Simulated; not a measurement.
# B2Ru3Eu, PBE: a self-consistent calculation at fixed positions

Program: an electronic-structure code (development build), plane waves with its own PAW datasets. The cell is a known structure type with other elements put in, then strained and with its atoms displaced. It was generated, and needn't be a real material.

## Input

Lengths are in Å, energies in eV and positions fractional. Keys for the starting density, mixing and convergence are left out.

```yaml
crystal:
  lattice:
    - [2.873012, 4.863986, 0.002567]
    - [-2.841528, 4.845808, 0.053454]
    - [-0.027291, 0.017346, 3.04809]
  atoms:
    - { symbol: B, position: [0.318983, 0.333122, 0.029161] }
    - { symbol: B, position: [0.67267, 0.665002, 0.000864] }
    - { symbol: Ru, position: [0.489345, 0.507218, 0.497391] }
    - { symbol: Ru, position: [0.491685, 0.999709, 0.50745] }
    - { symbol: Ru, position: [0.996173, 0.492735, 0.502267] }
    - { symbol: Eu, position: [0.016414, 0.995546, 0.006844] }
kpoints:
  mp_grid: { grid: [4, 4, 6], shift: [0.5, 0.5, 0.0] }
magnetization:
  spin_polarized: false
scf:
  occupations: { method: fermi_dirac }
  lower_state_search: "off"
hamiltonian:
  pseudopotentials: { kind: paw }
  xc: pbe
basis:
  ecutwfc: 420
```

## Result

- Free energy: -26710.2550 eV per cell, -4451.7092 eV per atom (its zero depends on the PAW datasets)
- Energy extrapolated to zero smearing: -26709.8587 eV per cell
- Valence electrons: 71
- k-points at the start of the run: 48
- Spin: not polarised

Electrons near each atom are the smooth valence density's integral over a sphere (radii in Å: B 1.15, Ru 1.40, Eu 1.40). The spheres may overlap, only waves up to 11 Å⁻¹ are summed, and the values aren't ionic charges.

| Atom | Electrons |
|---|---|
| B 1 | 3.02 |
| B 2 | 3.00 |
| Ru 3 | 15.30 |
| Ru 4 | 15.33 |
| Ru 5 | 15.38 |
| Eu 6 | 14.83 |

Long-wave Fourier components of the smooth valence density, as its integral over the cell times exp(-iG·r), in electrons:

| h k l | d, Å | Re | Im |
|---|---|---|---|
| 1 0 0 | 4.939 | -1.81 | -2.69 |
| 0 1 0 | 4.910 | -2.03 | 0.38 |
| 1 1 0 | 4.855 | -2.23 | -2.42 |
| 0 0 1 | 3.048 | -16.8 | -0.27 |
| 1 -1 0 | 2.857 | 2.17 | -0.40 |
| 2 1 0 | 2.824 | 2.11 | -2.17 |
| 1 2 0 | 2.808 | 2.17 | 0.41 |
| 0 1 1 | 2.614 | 15.5 | 0.40 |
| 1 0 -1 | 2.605 | 15.9 | 0.34 |
| 1 1 1 | 2.595 | 15.5 | -0.69 |
| 1 0 1 | 2.582 | 15.3 | -0.45 |
| 1 1 -1 | 2.568 | 15.0 | 1.05 |
| 0 1 -1 | 2.565 | 15.5 | 0.06 |
| 2 0 0 | 2.469 | 29.8 | 0.57 |

This state isn't known to be the ground state.
